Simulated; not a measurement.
# Ru3AuO4IPrBi2, PBE: a self-consistent calculation at fixed positions

Program: an electronic-structure code (development build), plane waves with its own PAW datasets. The cell is a stack of two films. It was generated, and needn't be a real material.

## Input

Lengths are in Å, energies in eV and positions fractional. Keys for the starting density, mixing and convergence are left out.

```yaml
crystal:
  lattice:
    - [3.993867, 0.012931, 0.066506]
    - [0.012931, 3.952512, 0.051698]
    - [0.24319, 0.18904, 14.616634]
  atoms:
    - { symbol: Ru, position: [0.724116, 0.326523, 0.200108] }
    - { symbol: Ru, position: [0.215963, 0.26711, 0.081859] }
    - { symbol: Ru, position: [0.77615, 0.817016, 0.063781] }
    - { symbol: Au, position: [0.258143, 0.770492, 0.211525] }
    - { symbol: O, position: [0.044514, 0.560751, 0.458286] }
    - { symbol: O, position: [0.508304, 0.095554, 0.443016] }
    - { symbol: O, position: [0.031503, 0.677938, 0.655608] }
    - { symbol: O, position: [0.52721, 0.147251, 0.659859] }
    - { symbol: I, position: [0.581869, 0.648415, 0.893033] }
    - { symbol: Pr, position: [0.553949, 0.658336, 0.559256] }
    - { symbol: Bi, position: [0.057361, 0.119271, 0.382461] }
    - { symbol: Bi, position: [0.022081, 0.134756, 0.740276] }
kpoints:
  mp_grid: { grid: [5, 5, 2], shift: [0.5, 0.0, 0.0] }
magnetization:
  spin_polarized: false
scf:
  occupations: { method: fermi_dirac }
  lower_state_search: "off"
hamiltonian:
  pseudopotentials: { kind: paw }
  xc: pbe
basis:
  ecutwfc: 420
```

## Result

- Free energy: -72294.2396 eV per cell, -6024.5200 eV per atom (its zero depends on the PAW datasets)
- Energy extrapolated to zero smearing: -72293.8855 eV per cell
- Valence electrons: 151
- k-points at the start of the run: 26
- Spin: not polarised

Electrons near each atom are the smooth valence density's integral over a sphere (radii in Å: Ru 1.40, Au 1.40, O 0.95, I 1.40, Pr 1.40, Bi 1.40). The spheres may overlap, only waves up to 11 Å⁻¹ are summed, and the values aren't ionic charges.

| Atom | Electrons |
|---|---|
| Ru 1 | 15.01 |
| Ru 2 | 14.98 |
| Ru 3 | 14.93 |
| Au 4 | 17.96 |
| O 5 | 5.67 |
| O 6 | 5.70 |
| O 7 | 5.64 |
| O 8 | 5.64 |
| I 9 | 15.09 |
| Pr 10 | 10.36 |
| Bi 11 | 12.91 |
| Bi 12 | 12.64 |

Long-wave Fourier components of the smooth valence density, as its integral over the cell times exp(-iG·r), in electrons:

| h k l | d, Å | Re | Im |
|---|---|---|---|
| 0 0 1 | 14.607 | 9.24 | -20.9 |
| 0 0 2 | 7.303 | -5.09 | -24.4 |
| 0 0 3 | 4.869 | -12.6 | -12.2 |
| 1 0 0 | 3.992 | 2.75 | 0.07 |
| 0 1 0 | 3.951 | 2.53 | 4.44 |
| 1 0 1 | 3.884 | -15.4 | 2.27 |
| 0 1 1 | 3.840 | -9.40 | 5.59 |
| 1 0 -1 | 3.819 | 3.71 | 11.7 |
| 0 1 -1 | 3.790 | -0.88 | 9.09 |
| 0 0 4 | 3.652 | -8.28 | 19.3 |
| 1 0 2 | 3.553 | -11.8 | 7.17 |
| 0 1 2 | 3.514 | -5.88 | 11.0 |
| 1 0 -2 | 3.455 | -8.08 | 8.54 |
| 0 1 -2 | 3.438 | -5.68 | 7.89 |

This state isn't known to be the ground state.
